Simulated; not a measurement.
# O4PrClBi2, r2SCAN: a self-consistent calculation at fixed positions

Program: an electronic-structure code (development build), plane waves with its own PAW datasets. The cell is a slab in vacuum. It was generated, and needn't be a real material.

## Input

Lengths are in Å, energies in eV and positions fractional. Keys for the starting density, mixing and convergence are left out.

```yaml
crystal:
  lattice:
    - [11.851368, 0.0, 0.0]
    - [0.017209, 3.887361, 0.0]
    - [0.0, 0.0, 19.04545389]
  atoms:
    - { symbol: O, position: [0.995975, 0.462262, 0.55369927] }
    - { symbol: O, position: [0.90365, 0.923783, 0.4768215] }
    - { symbol: O, position: [0.186059, 0.495617, 0.44630073] }
    - { symbol: O, position: [0.304591, 0.977708, 0.52318769] }
    - { symbol: Pr, position: [0.107282, 0.949317, 0.50803735] }
    - { symbol: Cl, position: [0.606628, 0.027809, 0.50221267] }
    - { symbol: Bi, position: [0.84602, 0.512143, 0.50831262] }
    - { symbol: Bi, position: [0.382568, 0.46464, 0.48475637] }
kpoints:
  mp_grid: { grid: [2, 5, 1], shift: [0.5, 0.5, 0.0] }
magnetization:
  spin_polarized: true
scf:
  occupations: { method: fermi_dirac }
hamiltonian:
  pseudopotentials: { kind: paw }
  xc: r2scan
efield:
  axis: 3
  dipole_correction: true
basis:
  ecutwfc: 500
```

## Result

- Free energy: -35130.3496 eV per cell, -4391.2937 eV per atom (its zero depends on the PAW datasets)
- Energy extrapolated to zero smearing: -35130.3205 eV per cell
- Valence electrons: 74
- k-points at the start of the run: 5
- Spin: collinear
- Total spin moment of the cell: about 1.9 μB

Electrons near each atom are the smooth valence density's integral over a sphere (radii in Å: O 0.95, Pr 1.40, Cl 1.28, Bi 1.40). The spheres may overlap, only waves up to 11 Å⁻¹ are summed, and the values aren't ionic charges. The spin moments are the program's own, from other spheres that don't overlap.

| Atom | Electrons | Spin moment, μB |
|---|---|---|
| O 1 | 5.72 | -0.02 |
| O 2 | 5.81 | -0.01 |
| O 3 | 5.57 | -0.05 |
| O 4 | 5.62 | -0.01 |
| Pr 5 | 10.34 | 1.85 |
| Cl 6 | 6.16 | 0.00 |
| Bi 7 | 13.21 | 0.00 |
| Bi 8 | 12.50 | 0.01 |

Long-wave Fourier components of the smooth valence density, as the integral over the cell of the density times exp(-iG·r), in electrons:

| h k l | d, Å | Re | Im |
|---|---|---|---|
| 0 0 1 | 19.046 | -71.9 | 0.07 |
| 1 0 0 | 11.851 | 12.9 | -8.69 |
| 1 0 1 | 10.062 | -14.0 | 10.1 |
| 1 0 -1 | 10.062 | -10.4 | 6.28 |
| 0 0 2 | 9.523 | 65.9 | -0.14 |
| 1 0 2 | 7.423 | 13.6 | -10.4 |
| 1 0 -2 | 7.423 | 7.18 | -3.30 |
| 0 0 3 | 6.348 | -57.2 | 0.20 |
| 2 0 0 | 5.926 | -0.27 | 12.8 |
| 2 0 1 | 5.658 | 0.17 | -10.5 |
| 2 0 -1 | 5.658 | 0.56 | -14.9 |
| 1 0 3 | 5.596 | -11.8 | 9.48 |
| 1 0 -3 | 5.596 | -3.71 | 0.24 |
| 2 0 2 | 5.031 | -0.37 | 8.67 |

This state isn't known to be the ground state. An open f shell has many self-consistent states, and a run often ends in a higher one.
